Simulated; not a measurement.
# Ge4Yb2Hg8, PBE: a self-consistent calculation at fixed positions

Program: an electronic-structure code (development build), plane waves with its own PAW datasets. The cell is a known structure type with other elements put in, then strained and with its atoms displaced. It was generated, and needn't be a real material.

## Input

Lengths are in Å, energies in eV and positions fractional. Keys for the starting density, mixing and convergence are left out.

```yaml
crystal:
  lattice:
    - [8.520383, 0.13646, 0.027736]
    - [0.13646, 8.49405, -0.043924]
    - [0.014875, -0.023557, 4.50625]
  atoms:
    - { symbol: Ge, position: [0.191708, 0.78099, 0.040422] }
    - { symbol: Ge, position: [0.723599, 0.698995, 0.529592] }
    - { symbol: Ge, position: [0.78775, 0.216112, 0.986648] }
    - { symbol: Ge, position: [0.286336, 0.285182, 0.48915] }
    - { symbol: Yb, position: [0.97684, 0.005145, 0.497597] }
    - { symbol: Yb, position: [0.506119, 0.51326, 0.991626] }
    - { symbol: Hg, position: [0.097077, 0.364659, 5.8e-05] }
    - { symbol: Hg, position: [0.131261, 0.577435, 0.506621] }
    - { symbol: Hg, position: [0.921258, 0.655492, 0.018422] }
    - { symbol: Hg, position: [0.86507, 0.394151, 0.477698] }
    - { symbol: Hg, position: [0.593786, 0.144969, 0.472398] }
    - { symbol: Hg, position: [0.65598, 0.915512, 0.973672] }
    - { symbol: Hg, position: [0.406545, 0.85775, 0.53868] }
    - { symbol: Hg, position: [0.343556, 0.091105, 0.965498] }
kpoints:
  mp_grid: { grid: [2, 2, 4], shift: [0.5, 0.0, 0.5] }
magnetization:
  spin_polarized: false
scf:
  occupations: { method: fermi_dirac }
  lower_state_search: "off"
hamiltonian:
  pseudopotentials: { kind: paw }
  xc: pbe
basis:
  ecutwfc: 420
```

## Result

- Free energy: -155276.2911 eV per cell, -11091.1636 eV per atom (its zero depends on the PAW datasets)
- Energy extrapolated to zero smearing: -155276.1199 eV per cell
- Valence electrons: 264
- k-points at the start of the run: 8
- Spin: not polarised

Electrons near each atom are the smooth valence density's integral over a sphere (radii in Å: Ge 1.40, Yb 1.40, Hg 1.40). The spheres may overlap, only waves up to 11 Å⁻¹ are summed, and the values aren't ionic charges.

| Atom | Electrons |
|---|---|
| Ge 1 | 12.81 |
| Ge 2 | 12.80 |
| Ge 3 | 12.84 |
| Ge 4 | 12.82 |
| Yb 5 | 21.90 |
| Yb 6 | 21.86 |
| Hg 7 | 18.67 |
| Hg 8 | 18.69 |
| Hg 9 | 18.72 |
| Hg 10 | 18.66 |
| Hg 11 | 18.60 |
| Hg 12 | 18.64 |
| Hg 13 | 18.60 |
| Hg 14 | 18.63 |

Long-wave Fourier components of the smooth valence density, as its integral over the cell times exp(-iG·r), in electrons:

| h k l | d, Å | Re | Im |
|---|---|---|---|
| 1 0 0 | 8.517 | 7.39 | 3.27 |
| 0 1 0 | 8.490 | -0.63 | -1.35 |
| 1 1 0 | 6.112 | -28.2 | 5.28 |
| 1 -1 0 | 5.919 | -26.9 | 3.82 |
| 0 0 1 | 4.506 | -0.05 | 3.89 |
| 2 0 0 | 4.258 | 8.93 | 1.23 |
| 0 2 0 | 4.245 | 9.39 | -3.99 |
| 0 1 -1 | 3.998 | -9.86 | -0.03 |
| 1 0 1 | 3.994 | -12.4 | -11.8 |
| 1 0 -1 | 3.972 | -13.7 | 5.79 |
| 0 1 1 | 3.963 | -17.2 | 10.9 |
| 2 1 0 | 3.857 | 1.63 | 16.1 |
| 1 2 0 | 3.849 | 6.32 | 3.41 |
| 2 -1 0 | 3.758 | -15.3 | 4.07 |

This state isn't known to be the ground state.
